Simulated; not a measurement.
# CeSn2Ni2, a composed functional: a self-consistent calculation at fixed positions

Program: an electronic-structure code (development build), plane waves with its own PAW datasets. The cell is strained, with displaced atoms. It was generated, and needn't be a real material.

## Input

Lengths are in Å, energies in eV and positions fractional. Keys for the starting density, mixing and convergence are left out.

```yaml
crystal:
  lattice:
    - [-0.012783, 4.47219, 0.093079]
    - [4.466776, -0.012783, 0.037925]
    - [2.183651, 2.123321, -5.008869]
  atoms:
    - { symbol: Ce, position: [0.00579, 0.01344, 0.981126] }
    - { symbol: Sn, position: [0.378588, 0.381645, 0.250841] }
    - { symbol: Sn, position: [0.622689, 0.643768, 0.738632] }
    - { symbol: Ni, position: [0.760961, 0.241092, 0.502049] }
    - { symbol: Ni, position: [0.247315, 0.761033, 0.500585] }
kpoints:
  mp_grid: { grid: [3, 3, 2], shift: [0, 0, 0] }
magnetization:
  spin_polarized: false
scf:
  occupations: { method: fermi_dirac, width: 0.0211 }
hamiltonian:
  pseudopotentials: { kind: paw }
  xc:
    exchange: hjs_pbesol
    correlation: pbesol
    exx: { coeff: 0.338, omega: 0.162 }
basis:
  ecutwfc: 420
```

## Result

The hybrid ran on the mesh above. Its free energy and density were then corrected to a 4×5×4 mesh, by adding the change that a PBEsol run showed between the two meshes.

- Free energy: -30120.5643 eV per cell, -6024.1129 eV per atom (its zero depends on the PAW datasets)
- Valence electrons: 76
- k-points at the start of the run: 10
- Spin: not polarised

Electrons near each atom are the smooth valence density's integral over a sphere (radii in Å: Ce 1.40, Sn 1.40, Ni 1.38). The spheres may overlap, only waves up to 11 Å⁻¹ are summed, and the values aren't ionic charges.

| Atom | Electrons |
|---|---|
| Ce 1 | 9.06 |
| Sn 2 | 12.51 |
| Sn 3 | 12.54 |
| Ni 4 | 17.76 |
| Ni 5 | 17.76 |

Long-wave Fourier components of the smooth valence density, as the integral over the cell of the density times exp(-iG·r), in electrons:

| h k l | d, Å | Re | Im |
|---|---|---|---|
| 0 0 1 | 5.071 | -25.3 | 1.23 |
| 1 0 0 | 4.154 | -6.62 | -0.23 |
| 0 1 0 | 4.114 | -5.14 | 0.52 |
| 0 1 1 | 4.062 | -9.44 | 0.94 |
| 1 0 1 | 4.028 | -8.30 | 0.21 |
| 1 -1 0 | 3.169 | -6.29 | 2.08 |
| 1 1 1 | 3.149 | -6.42 | 0.28 |
| 1 0 -1 | 2.752 | 13.5 | -0.97 |
| 1 1 0 | 2.727 | 29.4 | -1.27 |
| 0 1 -1 | 2.718 | 13.0 | -2.02 |
| 1 -1 -1 | 2.709 | 29.7 | -0.54 |
| 0 1 2 | 2.673 | 15.6 | 0.36 |
| 1 -1 1 | 2.667 | 27.6 | -0.30 |
| 1 0 2 | 2.643 | 15.8 | 1.33 |

This state isn't known to be the ground state. Spin polarisation was switched off, and a magnetic state may lie much lower.
